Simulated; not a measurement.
# SH2, a composed functional: a self-consistent calculation at fixed positions

Program: an electronic-structure code (development build), plane waves with its own PAW datasets. The system is an isolated atom, molecule or cluster in a periodic box.

## Input

Lengths are in Å, energies in eV and positions fractional. Keys for the starting density, mixing and convergence are left out.

```yaml
crystal:
  lattice:
    - [12.409103, 0.0, 0.0]
    - [0.0, 11.583021, 0.0]
    - [0.0, 0.0, 11.750314]
  atoms:
    - { symbol: S, position: [0.493409219, 0.524269126, 0.453477918] }
    - { symbol: H, position: [0.429403149, 0.539972529, 0.546522082] }
    - { symbol: H, position: [0.570596851, 0.460027471, 0.504849982] }
kpoints:
  mp_grid: { grid: [1, 1, 1], shift: [0.0, 0.0, 0.0] }
magnetization:
  spin_polarized: true
scf:
  occupations: { method: methfessel_paxton, width: 0.0151 }
hamiltonian:
  pseudopotentials: { kind: paw }
  xc:
    exchange: { pbe: { weight: 1.0, kappa: 0.883, mu: 0.1149 } }
    correlation: pbe
total_charge: 1
basis:
  ecutwfc: 420
```

## Result

- Free energy: -903.2944 eV per cell, -301.0981 eV per atom (its zero depends on the PAW datasets)
- Energy extrapolated to zero smearing: -903.2944 eV per cell
- Valence electrons: 7
- k-points at the start of the run: 1
- Spin: collinear
- Total spin moment of the cell: about 1.0 μB

Electrons near each atom are the smooth valence density's integral over a sphere (radii in Å: S 1.32, H 0.66). The spheres may overlap, only waves up to 11 Å⁻¹ are summed, and the values aren't ionic charges. The spin moments are the program's own, from other spheres that don't overlap.

| Atom | Electrons | Spin moment, μB |
|---|---|---|
| S 1 | 5.23 | 0.15 |
| H 2 | 0.70 | -0.01 |
| H 3 | 0.71 | -0.01 |

Long-wave Fourier components of the smooth valence density, as its integral over the cell times exp(-iG·r), in electrons:

| h k l | d, Å | Re | Im |
|---|---|---|---|
| 1 0 0 | 12.409 | -6.59 | -0.21 |
| 0 0 1 | 11.750 | -6.44 | -1.24 |
| 0 1 0 | 11.583 | -6.59 | 0.78 |
| 1 0 1 | 8.532 | 6.08 | 1.38 |
| 1 0 -1 | 8.532 | 6.05 | -1.02 |
| 1 1 0 | 8.467 | 6.39 | -0.55 |
| 1 -1 0 | 8.467 | 6.03 | 0.95 |
| 0 1 1 | 8.249 | 6.24 | 0.46 |
| 0 1 -1 | 8.249 | 5.89 | -1.87 |
| 1 1 1 | 6.870 | -6.07 | -0.61 |
| 1 1 -1 | 6.870 | -5.70 | 1.61 |
| 1 -1 1 | 6.870 | -5.39 | -1.98 |
| 1 -1 -1 | 6.870 | -5.70 | 0.29 |
| 2 0 0 | 6.205 | 5.50 | 0.37 |

This state isn't known to be the ground state.
